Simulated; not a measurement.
# Th8, a composed functional: a self-consistent calculation at fixed positions

Program: an electronic-structure code (development build), plane waves with its own PAW datasets. The cell is strained, with displaced atoms. It was generated, and needn't be a real material.

## Input

Lengths are in Å, energies in eV and positions fractional. Keys for the starting density, mixing and convergence are left out.

```yaml
crystal:
  lattice:
    - [-4.050967, 3.958611, 4.092555]
    - [3.999808, -3.987034, 4.069819]
    - [4.06263, 3.998697, -4.120977]
  atoms:
    - { symbol: Th, position: [0.997446, 0.994138, 0.980411] }
    - { symbol: Th, position: [0.020399, 0.014019, 0.503527] }
    - { symbol: Th, position: [0.005057, 0.491049, 0.995698] }
    - { symbol: Th, position: [0.020186, 0.491645, 0.500059] }
    - { symbol: Th, position: [0.505713, 0.992131, 0.006376] }
    - { symbol: Th, position: [0.501844, 0.99486, 0.502276] }
    - { symbol: Th, position: [0.4948, 0.493297, 0.986447] }
    - { symbol: Th, position: [0.500071, 0.496387, 0.493211] }
kpoints:
  mp_grid: { grid: [2, 2, 2], shift: [0, 0, 0] }
magnetization:
  spin_polarized: false
scf:
  occupations: { method: fermi_dirac }
hamiltonian:
  pseudopotentials: { kind: paw }
  xc:
    exchange: pbe
    correlation: pbe
    exx: { coeff: 0.324, omega: 0.287 }
basis:
  ecutwfc: 420
```

## Result

The hybrid ran on the mesh above. Its free energy and density were then corrected to a 3×3×3 mesh, by adding the change that a PBE run showed between the two meshes.

- Free energy: -105892.4904 eV per cell, -13236.5613 eV per atom (its zero depends on the PAW datasets)
- Valence electrons: 96
- k-points at the start of the run: 8
- Spin: not polarised

Electrons near each atom are the smooth valence density's integral over a sphere (radii in Å: Th 1.40). The spheres may overlap, only waves up to 11 Å⁻¹ are summed, and the values aren't ionic charges.

| Atom | Electrons |
|---|---|
| Th 1 | 8.57 |
| Th 2 | 8.58 |
| Th 3 | 8.57 |
| Th 4 | 8.58 |
| Th 5 | 8.57 |
| Th 6 | 8.57 |
| Th 7 | 8.58 |
| Th 8 | 8.58 |

Long-wave Fourier components of the smooth valence density, as its integral over the cell times exp(-iG·r), in electrons:

| h k l | d, Å | Re | Im |
|---|---|---|---|
| 1 0 -1 | 5.772 | 0.04 | 0.66 |
| 0 1 -1 | 5.718 | -0.04 | 0.61 |
| 0 1 0 | 5.700 | -0.02 | -1.25 |
| 1 0 0 | 5.678 | -0.13 | -2.22 |
| 0 0 1 | 5.671 | -0.10 | 1.65 |
| 1 -1 0 | 5.655 | 0.20 | 2.63 |
| 1 1 -1 | 4.081 | 0.10 | 0.27 |
| 1 -1 -1 | 4.031 | -0.13 | -1.24 |
| 1 -1 1 | 3.979 | -0.09 | 1.02 |
| 1 1 -2 | 3.334 | -0.14 | -2.58 |
| 2 0 -1 | 3.315 | 0.24 | 1.36 |
| 1 0 -2 | 3.312 | -0.12 | -1.63 |
| 0 2 -1 | 3.303 | 0.02 | 0.62 |
| 2 -1 -1 | 3.297 | -0.17 | -0.80 |

This state isn't known to be the ground state.
